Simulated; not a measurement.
# TmSb, PBE: a self-consistent calculation at fixed positions

Program: an electronic-structure code (development build), plane waves with its own PAW datasets. The cell is a known structure type with other elements put in, at an estimated volume. It was generated, and needn't be a real material.

## Input

Lengths are in Å, energies in eV and positions fractional. Keys for the starting density, mixing and convergence are left out.

```yaml
crystal:
  lattice:
    - [0.0, 3.105099, 3.105099]
    - [3.105099, 0.0, 3.105099]
    - [3.105099, 3.105099, 0.0]
  atoms:
    - { symbol: Tm, position: [0.5, 0.5, 0.5] }
    - { symbol: Sb, position: [0.0, 0.0, 0.0] }
kpoints:
  mp_grid: { grid: [5, 5, 5], shift: [0.0, 0.0, 0.0] }
magnetization:
  spin_polarized: false
scf:
  occupations: { method: fermi_dirac, width: 0.0149 }
  lower_state_search: "off"
hamiltonian:
  pseudopotentials: { kind: paw }
  xc: pbe
basis:
  ecutwfc: 420
```

## Result

- Free energy: -19397.4937 eV per cell, -9698.7469 eV per atom (its zero depends on the PAW datasets)
- Energy extrapolated to zero smearing: -19397.4848 eV per cell
- Valence electrons: 38
- k-points at the start of the run: 10
- Spin: not polarised

Electrons near each atom are the smooth valence density's integral over a sphere (radii in Å: Tm 1.40, Sb 1.40). The spheres may overlap, only waves up to 11 Å⁻¹ are summed, and the values aren't ionic charges.

| Atom | Electrons |
|---|---|
| Tm 1 | 20.85 |
| Sb 2 | 13.27 |

Long-wave Fourier components of the smooth valence density, as its integral over the cell times exp(-iG·r), in electrons:

| h k l | d, Å | Re | Im |
|---|---|---|---|
| 0 0 1 | 3.586 | -7.04 | 0.00 |
| 0 1 0 | 3.586 | -7.04 | 0.00 |
| 1 0 0 | 3.586 | -7.04 | 0.00 |
| 1 1 1 | 3.586 | -7.04 | 0.00 |
| 0 1 1 | 3.105 | 25.2 | 0.00 |
| 1 0 1 | 3.105 | 25.2 | 0.00 |
| 1 1 0 | 3.105 | 25.2 | 0.00 |
| 0 1 -1 | 2.196 | 19.2 | 0.00 |
| 1 0 -1 | 2.196 | 19.2 | 0.00 |
| 1 1 2 | 2.196 | 19.2 | 0.00 |
| 1 2 1 | 2.196 | 19.2 | 0.00 |
| 1 -1 0 | 2.196 | 19.2 | 0.00 |
| 2 1 1 | 2.196 | 19.2 | 0.00 |
| 0 1 2 | 1.872 | -5.58 | 0.00 |

This state isn't known to be the ground state.
